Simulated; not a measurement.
# Mn3ZnN, a composed functional: a self-consistent calculation at fixed positions

Program: an electronic-structure code (development build), plane waves with its own PAW datasets. The cell is strained, with displaced atoms. It was generated, and needn't be a real material.

## Input

Lengths are in Å, energies in eV and positions fractional. Keys for the starting density, mixing and convergence are left out.

```yaml
crystal:
  lattice:
    - [3.929647, 0.059414, -0.024894]
    - [0.059414, 3.956394, 0.004227]
    - [-0.024894, 0.004227, 3.882855]
  atoms:
    - { symbol: Mn, position: [0.997164, 0.501598, 0.502468] }
    - { symbol: Mn, position: [0.493799, 0.007884, 0.493245] }
    - { symbol: Mn, position: [0.50842, 0.496154, 0.008253] }
    - { symbol: Zn, position: [0.98765, 0.998058, 0.00466] }
    - { symbol: "N", position: [0.499125, 0.497741, 0.499869] }
kpoints:
  mp_grid: { grid: [5, 5, 5], shift: [0.0, 0.0, 0.0] }
magnetization:
  spin_polarized: false
scf:
  occupations: { method: tetrahedron }
  lower_state_search: "off"
hamiltonian:
  pseudopotentials: { kind: paw }
  xc: { exchange: r2scan, correlation: pbesol }
basis:
  ecutwfc: 500
```

## Result

- Free energy: -15438.2607 eV per cell, -3087.6521 eV per atom (its zero depends on the PAW datasets)
- Valence electrons: 62
- k-points at the start of the run: 63
- Spin: not polarised

Electrons near each atom are the smooth valence density's integral over a sphere (radii in Å: Mn 1.40, Zn 1.40, N 1.02). The spheres may overlap, only waves up to 11 Å⁻¹ are summed, and the values aren't ionic charges.

| Atom | Electrons |
|---|---|
| Mn 1 | 14.85 |
| Mn 2 | 14.82 |
| Mn 3 | 14.93 |
| Zn 4 | 11.38 |
| N 5 | 5.18 |

Long-wave Fourier components of the smooth valence density, as its integral over the cell times exp(-iG·r), in electrons:

| h k l | d, Å | Re | Im |
|---|---|---|---|
| 0 1 0 | 3.955 | -6.26 | -0.71 |
| 1 0 0 | 3.928 | -6.23 | 1.11 |
| 0 0 1 | 3.883 | -6.19 | -1.24 |
| 1 1 0 | 2.830 | 1.27 | 0.54 |
| 1 0 -1 | 2.779 | 1.25 | 0.52 |
| 0 1 1 | 2.774 | 1.28 | 0.01 |
| 0 1 -1 | 2.767 | 1.35 | 0.59 |
| 1 -1 0 | 2.746 | 1.27 | -1.42 |
| 1 0 1 | 2.744 | 1.29 | 2.23 |
| 1 1 -1 | 2.295 | 30.0 | 0.74 |
| 1 1 1 | 2.279 | 29.8 | -0.11 |
| 1 -1 -1 | 2.253 | 29.5 | 1.23 |
| 1 -1 1 | 2.231 | 29.2 | 0.39 |
| 0 2 0 | 1.978 | 30.6 | -0.33 |

This state isn't known to be the ground state.
